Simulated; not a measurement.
# Rh2Cr3As3, PBE: a self-consistent calculation at fixed positions

Program: an electronic-structure code (development build), plane waves with its own PAW datasets. The cell is a crystal's, with a point defect. It was generated, and needn't be a real material.

## Input

Lengths are in Å, energies in eV and positions fractional. Keys for the starting density, mixing and convergence are left out.

```yaml
crystal:
  lattice:
    - [6.729195, 0.03649, 0.049236]
    - [-3.332997, 5.547076, -0.004959]
    - [0.028675, 0.01322, 3.666475]
  atoms:
    - { symbol: Rh, position: [0.250514, 0.002544, 0.017349] }
    - { symbol: Rh, position: [0.018326, 0.260577, 0.025676] }
    - { symbol: Cr, position: [0.602796, 0.984798, 0.448627] }
    - { symbol: Cr, position: [0.414869, 0.426063, 0.548897] }
    - { symbol: Cr, position: [0.004034, 0.57101, 0.516211] }
    - { symbol: As, position: [0.050114, 0.052418, 0.468198] }
    - { symbol: As, position: [0.320012, 0.636694, 0.938662] }
    - { symbol: As, position: [0.675785, 0.33962, 0.988315] }
kpoints:
  mp_grid: { grid: [3, 3, 5], shift: [0.0, 0.0, 0.0] }
magnetization:
  spin_polarized: false
scf:
  occupations: { method: cold, width: 0.2706 }
  lower_state_search: "off"
hamiltonian:
  pseudopotentials: { kind: paw }
  xc: pbe
basis:
  ecutwfc: 420
```

## Result

- Free energy: -37503.9633 eV per cell, -4687.9954 eV per atom (its zero depends on the PAW datasets)
- Energy extrapolated to zero smearing: -37503.9395 eV per cell
- Valence electrons: 121
- k-points at the start of the run: 23
- Spin: not polarised

Electrons near each atom are the smooth valence density's integral over a sphere (radii in Å: Rh 1.40, Cr 1.40, As 1.40). The spheres may overlap, only waves up to 11 Å⁻¹ are summed, and the values aren't ionic charges.

| Atom | Electrons |
|---|---|
| Rh 1 | 16.43 |
| Rh 2 | 16.76 |
| Cr 3 | 12.95 |
| Cr 4 | 13.32 |
| Cr 5 | 13.12 |
| As 6 | 14.79 |
| As 7 | 14.55 |
| As 8 | 14.16 |

Long-wave Fourier components of the smooth valence density, as its integral over the cell times exp(-iG·r), in electrons:

| h k l | d, Å | Re | Im |
|---|---|---|---|
| 1 0 0 | 5.786 | 7.58 | -20.0 |
| 1 -1 0 | 5.730 | -6.05 | 5.08 |
| 0 1 0 | 5.565 | 0.76 | -19.3 |
| 0 0 1 | 3.666 | 4.70 | 0.43 |
| 2 -1 0 | 3.364 | 6.28 | -12.2 |
| 1 1 0 | 3.264 | 14.9 | -9.29 |
| 1 -2 0 | 3.234 | 10.2 | 7.53 |
| 1 0 1 | 3.120 | 2.30 | -13.9 |
| 1 -1 1 | 3.101 | -12.2 | -3.04 |
| 1 -1 -1 | 3.075 | -12.0 | -3.39 |
| 1 0 -1 | 3.074 | -5.97 | -4.19 |
| 0 1 1 | 3.071 | -6.80 | -22.4 |
| 0 1 -1 | 3.052 | 0.32 | 2.51 |
| 2 0 0 | 2.893 | 11.4 | -9.58 |

This state isn't known to be the ground state.
